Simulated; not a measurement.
# Ge4Ni2Tb2, PBE +U: a self-consistent calculation at fixed positions

Program: an electronic-structure code (development build), plane waves with its own PAW datasets. The cell matches entry 1539635 of the Crystallography Open Database, at 0.973 times its volume per atom.

## Input

Lengths are in Å, energies in eV and positions fractional. Keys for the starting density, mixing and convergence are left out.

```yaml
crystal:
  lattice:
    - [2.04029116, 8.12499631, 0.0]
    - [2.04029116, -8.12499631, 0.0]
    - [0.0, 0.0, -4.00428198]
  atoms:
    - { symbol: Ge, position: [0.4508, 0.5492, 0.75] }
    - { symbol: Ge, position: [0.5492, 0.4508, 0.25] }
    - { symbol: Ge, position: [0.7482, 0.2518, 0.75] }
    - { symbol: Ge, position: [0.2518, 0.7482, 0.25] }
    - { symbol: Ni, position: [0.3167, 0.6833, 0.75], spin: 2.0 }
    - { symbol: Ni, position: [0.6833, 0.3167, 0.25], spin: -2.0 }
    - { symbol: Tb, position: [0.105, 0.895, 0.75], spin: 6.0 }
    - { symbol: Tb, position: [0.895, 0.105, 0.25], spin: -6.0 }
kpoints:
  mp_grid: { grid: [5, 5, 5], shift: [0.0, 0.0, 0.0] }
magnetization:
  spin_polarized: true
scf:
  occupations: { method: methfessel_paxton, width: 0.1672 }
hamiltonian:
  pseudopotentials: { kind: paw }
  xc: pbe
  hubbard:
    projectors: all-electron-ortho-atomic
    sites:
      - { species: Ni, l: d, u: 7.31, j: 0.78 }
      - { species: Tb, l: f, u: 4.47, j: 0.45 }
basis:
  ecutwfc: 420
```

## Result

- Free energy: -48745.2948 eV per cell, -6093.1618 eV per atom (its zero depends on the PAW datasets)
- Energy extrapolated to zero smearing: -48745.2955 eV per cell
- Valence electrons: 130
- k-points at the start of the run: 63 (the crystal's symmetry wasn't imposed)
- Spin: collinear
- Total spin moment of the cell: about 0.0 μB

Electrons near each atom are the smooth valence density's integral over a sphere (radii in Å: Ge 1.40, Ni 1.38, Tb 1.40). The spheres may overlap, only waves up to 11 Å⁻¹ are summed, and the values aren't ionic charges. The spin moments are the program's own, from other spheres that don't overlap.

| Atom | Electrons | Spin moment, μB |
|---|---|---|
| Ge 1 | 13.25 | 0.01 |
| Ge 2 | 13.25 | -0.01 |
| Ge 3 | 13.34 | 0.00 |
| Ge 4 | 13.34 | 0.00 |
| Ni 5 | 18.42 | -0.01 |
| Ni 6 | 18.42 | 0.01 |
| Tb 7 | 16.78 | 6.05 |
| Tb 8 | 16.78 | -6.05 |

Long-wave Fourier components of the smooth valence density, as its integral over the cell times exp(-iG·r), in electrons:

| h k l | d, Å | Re | Im |
|---|---|---|---|
| 1 -1 0 | 8.125 | -19.3 | 0.00 |
| 2 -2 0 | 4.062 | 1.86 | 0.00 |
| 0 1 0 | 3.958 | -12.0 | 0.00 |
| 1 0 0 | 3.958 | -12.0 | 0.00 |
| 1 -1 1 | 3.592 | -8.75 | 0.00 |
| 1 -1 -1 | 3.592 | 8.75 | 0.00 |
| 1 -2 0 | 3.259 | 6.07 | 0.00 |
| 2 -1 0 | 3.259 | 6.07 | 0.00 |
| 2 -2 1 | 2.852 | 18.6 | 0.00 |
| 2 -2 -1 | 2.852 | -18.6 | 0.00 |
| 0 1 1 | 2.815 | -24.6 | 0.00 |
| 0 1 -1 | 2.815 | 24.6 | 0.00 |
| 1 0 1 | 2.815 | 24.6 | 0.00 |
| 1 0 -1 | 2.815 | -24.6 | 0.00 |

This state isn't known to be the ground state. An open f shell has many self-consistent states, and a run often ends in a higher one.
